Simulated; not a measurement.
# Cu2SrS2, PBE0: a self-consistent calculation at fixed positions

Program: an electronic-structure code (development build), plane waves with its own PAW datasets. The cell is a known structure type with other elements put in, then strained and with its atoms displaced. It was generated, and needn't be a real material.

## Input

Lengths are in Å, energies in eV and positions fractional. Keys for the starting density, mixing and convergence are left out.

```yaml
crystal:
  lattice:
    - [1.914306, 3.368257, -0.009883]
    - [-1.981025, 3.406777, -0.022118]
    - [0.020256, -0.030588, 6.67556]
  atoms:
    - { symbol: Cu, position: [0.294564, 0.413921, 0.378923], spin: 1.0 }
    - { symbol: Cu, position: [0.664319, 0.625516, 0.613202], spin: 1.0 }
    - { symbol: Sr, position: [0.014533, 0.939145, 0.982399], spin: 0.0 }
    - { symbol: S, position: [0.294152, 0.310491, 0.762798], spin: 0.0 }
    - { symbol: S, position: [0.607679, 0.657777, 0.252417], spin: 0.0 }
kpoints:
  mp_grid: { grid: [3, 3, 2], shift: [0, 0, 0] }
magnetization:
  spin_polarized: true
scf:
  occupations: { method: gaussian, width: 0.0805 }
hamiltonian:
  pseudopotentials: { kind: paw }
  xc: pbe0
basis:
  ecutwfc: 420
```

## Result

The hybrid ran on the mesh above. Its free energy and density were then corrected to a 5×5×3 mesh, by adding the change that a PBE run showed between the two meshes.

- Free energy: -18605.1409 eV per cell, -3721.0282 eV per atom (its zero depends on the PAW datasets)
- Valence electrons: 60
- k-points at the start of the run: 10
- Spin: collinear, with every site's spin moment under 0.01 μB

Electrons near each atom are the smooth valence density's integral over a sphere (radii in Å: Cu 1.40, Sr 1.40, S 1.32). The spheres may overlap, only waves up to 11 Å⁻¹ are summed, and the values aren't ionic charges.

| Atom | Electrons |
|---|---|
| Cu 1 | 18.77 |
| Cu 2 | 18.62 |
| Sr 3 | 8.26 |
| S 4 | 5.57 |
| S 5 | 5.63 |

Long-wave Fourier components of the smooth valence density, as its integral over the cell times exp(-iG·r), in electrons:

| h k l | d, Å | Re | Im |
|---|---|---|---|
| 0 0 1 | 6.675 | -17.9 | 0.21 |
| 0 1 0 | 3.405 | -22.1 | 4.70 |
| 1 1 0 | 3.387 | -5.46 | 0.26 |
| 1 0 0 | 3.348 | -10.1 | -3.12 |
| 0 0 2 | 3.338 | 1.82 | 1.91 |
| 0 1 -1 | 3.046 | 28.7 | -3.83 |
| 1 1 -1 | 3.032 | -4.82 | 3.20 |
| 0 1 1 | 3.021 | 13.8 | 1.93 |
| 1 1 1 | 3.009 | 24.3 | 0.83 |
| 1 0 1 | 2.994 | -0.48 | -0.26 |
| 1 0 -1 | 2.992 | 26.8 | 0.21 |
| 0 1 -2 | 2.396 | -13.2 | 3.90 |
| 1 1 -2 | 2.388 | 29.3 | -0.01 |
| 0 1 2 | 2.372 | 18.2 | 0.85 |

This state isn't known to be the ground state.
